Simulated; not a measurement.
# Bi2Te2I2, PBE: a self-consistent calculation at fixed positions

Program: an electronic-structure code (development build), plane waves with its own PAW datasets. The cell is a known structure type with other elements put in, at an estimated volume. It was generated, and needn't be a real material.

## Input

Lengths are in Å, energies in eV and positions fractional. Keys for the starting density, mixing and convergence are left out.

```yaml
crystal:
  lattice:
    - [7.63043, 0.0, 0.0]
    - [0.412386, 6.012718, 3.962824]
    - [-1.187565, -1.023828, 3.962824]
  atoms:
    - { symbol: Bi, position: [0.75337, 0.51507, 0.61913] }
    - { symbol: Bi, position: [0.24663, 0.48493, 0.38087] }
    - { symbol: Te, position: [0.09445, 0.25352, 0.92048] }
    - { symbol: Te, position: [0.90555, 0.74648, 0.07952] }
    - { symbol: I, position: [0.63647, 0.20036, 0.21804] }
    - { symbol: I, position: [0.36353, 0.79964, 0.78196] }
kpoints:
  mp_grid: { grid: [3, 3, 5], shift: [0.5, 0.5, 0.5] }
magnetization:
  spin_polarized: false
scf:
  occupations: { method: fermi_dirac, width: 0.1109 }
  lower_state_search: "off"
hamiltonian:
  pseudopotentials: { kind: paw }
  xc: pbe
basis:
  ecutwfc: 420
```

## Result

- Free energy: -53780.5179 eV per cell, -8963.4196 eV per atom (its zero depends on the PAW datasets)
- Energy extrapolated to zero smearing: -53780.5174 eV per cell
- Valence electrons: 96
- k-points at the start of the run: 23
- Spin: not polarised

Electrons near each atom are the smooth valence density's integral over a sphere (radii in Å: Bi 1.40, Te 1.40, I 1.40). The spheres may overlap, only waves up to 11 Å⁻¹ are summed, and the values aren't ionic charges.

| Atom | Electrons |
|---|---|
| Bi 1 | 12.73 |
| Bi 2 | 12.73 |
| Te 3 | 14.11 |
| Te 4 | 14.11 |
| I 5 | 15.07 |
| I 6 | 15.07 |

Long-wave Fourier components of the smooth valence density, as the integral over the cell of the density times exp(-iG·r), in electrons:

| h k l | d, Å | Re | Im |
|---|---|---|---|
| 1 0 0 | 7.243 | 4.26 | 0.00 |
| 0 1 0 | 6.813 | -16.9 | 0.00 |
| 1 1 0 | 5.387 | -3.24 | 0.00 |
| 1 -1 0 | 4.625 | -9.59 | 0.00 |
| 1 0 -1 | 3.963 | 2.24 | 0.00 |
| 0 1 1 | 3.963 | 2.24 | 0.00 |
| 0 0 1 | 3.872 | 10.4 | 0.00 |
| 1 -1 -1 | 3.869 | 10.4 | 0.00 |
| 2 0 0 | 3.622 | -13.8 | 0.00 |
| 2 1 0 | 3.420 | -24.1 | 0.00 |
| 0 2 0 | 3.406 | -21.5 | 0.00 |
| 1 2 0 | 3.280 | 8.68 | 0.00 |
| 1 1 1 | 3.183 | 30.4 | 0.00 |
| 2 0 -1 | 3.182 | 30.4 | 0.00 |

This state isn't known to be the ground state.
